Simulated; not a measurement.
# Li2PbTeGa6, PBE with spin-orbit coupling: a self-consistent calculation at fixed positions

Program: an electronic-structure code (development build), plane waves with its own PAW datasets. The cell is a known structure type with other elements put in, at an estimated volume. It was generated, and needn't be a real material.

## Input

Lengths are in Å, energies in eV and positions fractional. Keys for the starting density, mixing and convergence are left out.

```yaml
crystal:
  lattice:
    - [2.903104, 5.028321, 0.0]
    - [-2.903104, 5.028321, 0.0]
    - [0.0, -3.352214, 5.553239]
  atoms:
    - { symbol: Li, position: [0.30167, 0.30167, 0.90501] }
    - { symbol: Li, position: [0.03233, 0.03233, 0.09699] }
    - { symbol: Pb, position: [0.50701, 0.50701, 0.52103] }
    - { symbol: Te, position: [0.82695, 0.82695, 0.48085] }
    - { symbol: Ga, position: [0.873, 0.617, 0.725] }
    - { symbol: Ga, position: [0.235, 0.873, 0.725] }
    - { symbol: Ga, position: [0.617, 0.235, 0.725] }
    - { symbol: Ga, position: [0.103, 0.455, 0.275] }
    - { symbol: Ga, position: [0.717, 0.103, 0.275] }
    - { symbol: Ga, position: [0.455, 0.717, 0.275] }
kpoints:
  mp_grid: { grid: [4, 4, 3], shift: [0.0, 0.0, 0.5] }
magnetization:
  noncollinear: true
  spin_orbit: true
scf:
  occupations: { method: fermi_dirac }
hamiltonian:
  pseudopotentials: { kind: paw_fr }
  xc: pbe
basis:
  ecutwfc: 420
```

## Result

- Free energy: -42013.6000 eV per cell, -4201.3600 eV per atom (its zero depends on the PAW datasets)
- Energy extrapolated to zero smearing: -42013.5447 eV per cell
- Valence electrons: 114
- k-points at the start of the run: 26
- Spin: spinor wavefunctions, with every site's spin moment under 0.01 μB

Electrons near each atom are the smooth valence density's integral over a sphere (radii in Å: Li 1.40, Pb 1.40, Te 1.40, Ga 1.40). The spheres may overlap, only waves up to 11 Å⁻¹ are summed, and the values aren't ionic charges.

| Atom | Electrons |
|---|---|
| Li 1 | 3.07 |
| Li 2 | 3.09 |
| Pb 3 | 13.55 |
| Te 4 | 15.40 |
| Ga 5 | 12.77 |
| Ga 6 | 12.77 |
| Ga 7 | 12.78 |
| Ga 8 | 12.73 |
| Ga 9 | 12.73 |
| Ga 10 | 12.73 |

Long-wave Fourier components of the smooth valence density, as its integral over the cell times exp(-iG·r), in electrons:

| h k l | d, Å | Re | Im |
|---|---|---|---|
| 0 0 1 | 5.553 | -31.0 | -0.13 |
| 0 1 0 | 4.814 | -6.66 | 14.2 |
| 1 0 0 | 4.814 | -6.66 | 14.2 |
| 1 1 -1 | 4.814 | -6.65 | -14.2 |
| 0 1 -1 | 4.305 | 7.06 | -14.6 |
| 1 0 -1 | 4.305 | 7.06 | -14.6 |
| 1 1 0 | 4.305 | 7.07 | 14.6 |
| 0 1 1 | 3.208 | 3.98 | -10.8 |
| 1 0 1 | 3.208 | 3.99 | -10.8 |
| 1 1 -2 | 3.208 | 3.98 | 10.8 |
| 1 -1 0 | 2.903 | -5.38 | 0.17 |
| 1 2 -1 | 2.903 | -5.39 | 0.17 |
| 2 1 -1 | 2.903 | -5.39 | -0.18 |
| 0 1 -2 | 2.777 | 0.04 | 3.64 |

This state isn't known to be the ground state.
